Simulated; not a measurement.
# HfLi2F6, a composed functional: a self-consistent calculation at fixed positions

Program: an electronic-structure code (development build), plane waves with its own PAW datasets. The cell is strained, with displaced atoms. It was generated, and needn't be a real material.

## Input

Lengths are in Å, energies in eV and positions fractional. Keys for the starting density, mixing and convergence are left out.

```yaml
crystal:
  lattice:
    - [2.418281, 4.16339, -0.004803]
    - [-2.390748, 4.147493, -0.01554]
    - [0.010025, -0.010967, 4.528264]
  atoms:
    - { symbol: Hf, position: [0.009704, 0.989698, 0.983373] }
    - { symbol: Li, position: [0.339362, 0.323029, 0.509733] }
    - { symbol: Li, position: [0.668195, 0.653408, 0.501205] }
    - { symbol: F, position: [0.989504, 0.348449, 0.261238] }
    - { symbol: F, position: [0.689192, 0.999346, 0.258037] }
    - { symbol: F, position: [0.336583, 0.66425, 0.24642] }
    - { symbol: F, position: [0.652599, 0.323347, 0.755719] }
    - { symbol: F, position: [0.335906, 0.989835, 0.737164] }
    - { symbol: F, position: [0.972997, 0.684324, 0.763186] }
kpoints:
  mp_grid: { grid: [4, 4, 4], shift: [0.5, 0.5, 0.5] }
magnetization:
  spin_polarized: false
scf:
  occupations: { method: fermi_dirac, width: 0.0716 }
  lower_state_search: "off"
hamiltonian:
  pseudopotentials: { kind: paw }
  xc: { exchange: r2scan, correlation: pbe }
basis:
  ecutwfc: 500
```

## Result

- Free energy: -21015.3361 eV per cell, -2335.0373 eV per atom (its zero depends on the PAW datasets)
- Energy extrapolated to zero smearing: -21015.3361 eV per cell
- Valence electrons: 74
- k-points at the start of the run: 32
- Spin: not polarised

Electrons near each atom are the smooth valence density's integral over a sphere (radii in Å: Hf 1.40, Li 1.40, F 0.96). The spheres may overlap, only waves up to 11 Å⁻¹ are summed, and the values aren't ionic charges.

| Atom | Electrons |
|---|---|
| Hf 1 | 24.89 |
| Li 2 | 3.85 |
| Li 3 | 4.02 |
| F 4 | 6.81 |
| F 5 | 6.84 |
| F 6 | 6.83 |
| F 7 | 6.84 |
| F 8 | 6.86 |
| F 9 | 6.89 |

Long-wave Fourier components of the smooth valence density, as its integral over the cell times exp(-iG·r), in electrons:

| h k l | d, Å | Re | Im |
|---|---|---|---|
| 0 0 1 | 4.528 | 16.0 | 2.20 |
| 1 0 0 | 4.174 | 18.1 | 0.53 |
| 1 1 0 | 4.155 | 18.8 | 1.01 |
| 0 1 0 | 4.150 | 18.5 | 1.94 |
| 1 0 1 | 3.071 | 19.8 | -0.33 |
| 0 1 -1 | 3.069 | 18.7 | -1.23 |
| 1 1 -1 | 3.069 | 20.1 | -0.07 |
| 1 0 -1 | 3.067 | 19.3 | -1.43 |
| 1 1 1 | 3.054 | 19.5 | 2.20 |
| 0 1 1 | 3.050 | 18.2 | 5.07 |
| 2 1 0 | 2.407 | 0.73 | -1.37 |
| 1 -1 0 | 2.405 | 4.73 | -2.60 |
| 1 2 0 | 2.394 | 5.89 | 1.43 |
| 0 0 2 | 2.264 | -10.3 | 3.93 |

This state isn't known to be the ground state.
